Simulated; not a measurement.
# Se4HgIn2, r2SCAN: a self-consistent calculation at fixed positions

Program: an electronic-structure code (development build), plane waves with its own PAW datasets. The cell matches entry 1537377 of the Crystallography Open Database, at 0.981 times its volume per atom.

## Input

Lengths are in Å, energies in eV and positions fractional. Keys for the starting density, mixing and convergence are left out.

```yaml
crystal:
  lattice:
    - [0.0, 5.727939, 0.0]
    - [5.727939, 0.0, 0.0]
    - [2.86397, 2.86397, -5.863089]
  atoms:
    - { symbol: Se, position: [0.367, 0.407, 0.726] }
    - { symbol: Se, position: [0.593, 0.093, 0.274] }
    - { symbol: Se, position: [0.907, 0.867, 0.726] }
    - { symbol: Se, position: [0.133, 0.633, 0.274] }
    - { symbol: Hg, position: [0.0, 0.0, 0.0] }
    - { symbol: In, position: [0.75, 0.25, 0.5] }
    - { symbol: In, position: [0.5, 0.5, 0.0] }
kpoints:
  mp_grid: { grid: [4, 4, 3], shift: [0.5, 0.5, 0.0] }
magnetization:
  spin_polarized: false
scf:
  occupations: { method: fermi_dirac, width: 0.0271 }
  lower_state_search: "off"
hamiltonian:
  pseudopotentials: { kind: paw }
  xc: r2scan
basis:
  ecutwfc: 500
```

## Result

- Free energy: -46967.9407 eV per cell, -6709.7058 eV per atom (its zero depends on the PAW datasets)
- Energy extrapolated to zero smearing: -46967.9407 eV per cell
- Valence electrons: 110
- k-points at the start of the run: 24
- Spin: not polarised

Electrons near each atom are the smooth valence density's integral over a sphere (radii in Å: Se 1.40, Hg 1.40, In 1.40). The spheres may overlap, only waves up to 11 Å⁻¹ are summed, and the values aren't ionic charges.

| Atom | Electrons |
|---|---|
| Se 1 | 15.10 |
| Se 2 | 15.10 |
| Se 3 | 15.10 |
| Se 4 | 15.10 |
| Hg 5 | 18.69 |
| In 6 | 11.54 |
| In 7 | 11.48 |

Long-wave Fourier components of the smooth valence density, as its integral over the cell times exp(-iG·r), in electrons:

| h k l | d, Å | Re | Im |
|---|---|---|---|
| 0 0 1 | 5.863 | 8.78 | 0.00 |
| 0 1 1 | 5.147 | 6.36 | 5.07 |
| 1 0 1 | 5.147 | 6.36 | -5.07 |
| 0 1 0 | 5.147 | 6.36 | -5.07 |
| 1 0 0 | 5.147 | 6.36 | 5.07 |
| 1 1 1 | 4.050 | 14.3 | 0.00 |
| 1 -1 0 | 4.050 | 14.3 | 0.00 |
| 1 1 2 | 3.332 | 30.0 | -45.3 |
| 1 1 0 | 3.332 | 30.0 | 45.3 |
| 1 -1 1 | 3.332 | 30.0 | 45.3 |
| 1 -1 -1 | 3.332 | 30.0 | -45.3 |
| 0 1 2 | 3.229 | 5.29 | -10.9 |
| 1 0 2 | 3.229 | 5.29 | 10.9 |
| 0 1 -1 | 3.229 | 5.29 | 10.9 |

This state isn't known to be the ground state.
